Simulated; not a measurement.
# Pt4Pr2In2, PBE: a self-consistent calculation at fixed positions

Program: an electronic-structure code (development build), plane waves with its own PAW datasets. The cell is a known structure type with other elements put in, then strained and with its atoms displaced. It was generated, and needn't be a real material.

## Input

Lengths are in Å, energies in eV and positions fractional. Keys for the starting density, mixing and convergence are left out.

```yaml
crystal:
  lattice:
    - [2.381155, 4.165377, -0.001667]
    - [-2.306258, 4.122135, 0.008254]
    - [-0.019848, 0.007608, 9.273077]
  atoms:
    - { symbol: Pt, position: [0.272111, 0.376772, 0.595176] }
    - { symbol: Pt, position: [0.646661, 0.65496, 0.090842] }
    - { symbol: Pt, position: [0.353364, 0.302968, 0.925182] }
    - { symbol: Pt, position: [0.653187, 0.637585, 0.401189] }
    - { symbol: Pr, position: [0.351406, 0.332391, 0.258149] }
    - { symbol: Pr, position: [0.703874, 0.641494, 0.716107] }
    - { symbol: In, position: [0.008453, 0.974237, 0.000309] }
    - { symbol: In, position: [0.014182, 0.988199, 0.522416] }
kpoints:
  mp_grid: { grid: [5, 5, 2], shift: [0.0, 0.0, 0.5] }
magnetization:
  spin_polarized: false
scf:
  occupations: { method: fermi_dirac }
  lower_state_search: "off"
hamiltonian:
  pseudopotentials: { kind: paw }
  xc: pbe
basis:
  ecutwfc: 420
```

## Result

- Free energy: -75161.9516 eV per cell, -9395.2439 eV per atom (its zero depends on the PAW datasets)
- Energy extrapolated to zero smearing: -75161.5028 eV per cell
- Valence electrons: 124
- k-points at the start of the run: 25
- Spin: not polarised

Electrons near each atom are the smooth valence density's integral over a sphere (radii in Å: Pt 1.40, Pr 1.40, In 1.40). The spheres may overlap, only waves up to 11 Å⁻¹ are summed, and the values aren't ionic charges.

| Atom | Electrons |
|---|---|
| Pt 1 | 17.08 |
| Pt 2 | 16.90 |
| Pt 3 | 16.87 |
| Pt 4 | 16.97 |
| Pr 5 | 10.42 |
| Pr 6 | 10.51 |
| In 7 | 11.50 |
| In 8 | 11.61 |

Long-wave Fourier components of the smooth valence density, as its integral over the cell times exp(-iG·r), in electrons:

| h k l | d, Å | Re | Im |
|---|---|---|---|
| 0 0 1 | 9.273 | -1.36 | -0.38 |
| 0 0 2 | 4.636 | 27.5 | -6.85 |
| 1 1 0 | 4.143 | -12.5 | -2.25 |
| 1 0 0 | 4.112 | -14.4 | -2.43 |
| 0 1 0 | 4.048 | -20.9 | 0.72 |
| 1 1 1 | 3.785 | -11.9 | -0.39 |
| 1 1 -1 | 3.780 | 12.3 | 6.27 |
| 1 0 -1 | 3.763 | -16.4 | -7.05 |
| 1 0 1 | 3.755 | 5.73 | 8.10 |
| 0 1 1 | 3.716 | 15.9 | -0.51 |
| 0 1 -1 | 3.704 | -4.44 | -4.56 |
| 1 1 2 | 3.092 | 10.9 | 1.37 |
| 0 0 3 | 3.091 | 11.0 | 4.42 |
| 1 1 -2 | 3.087 | 13.1 | 0.00 |

This state isn't known to be the ground state.
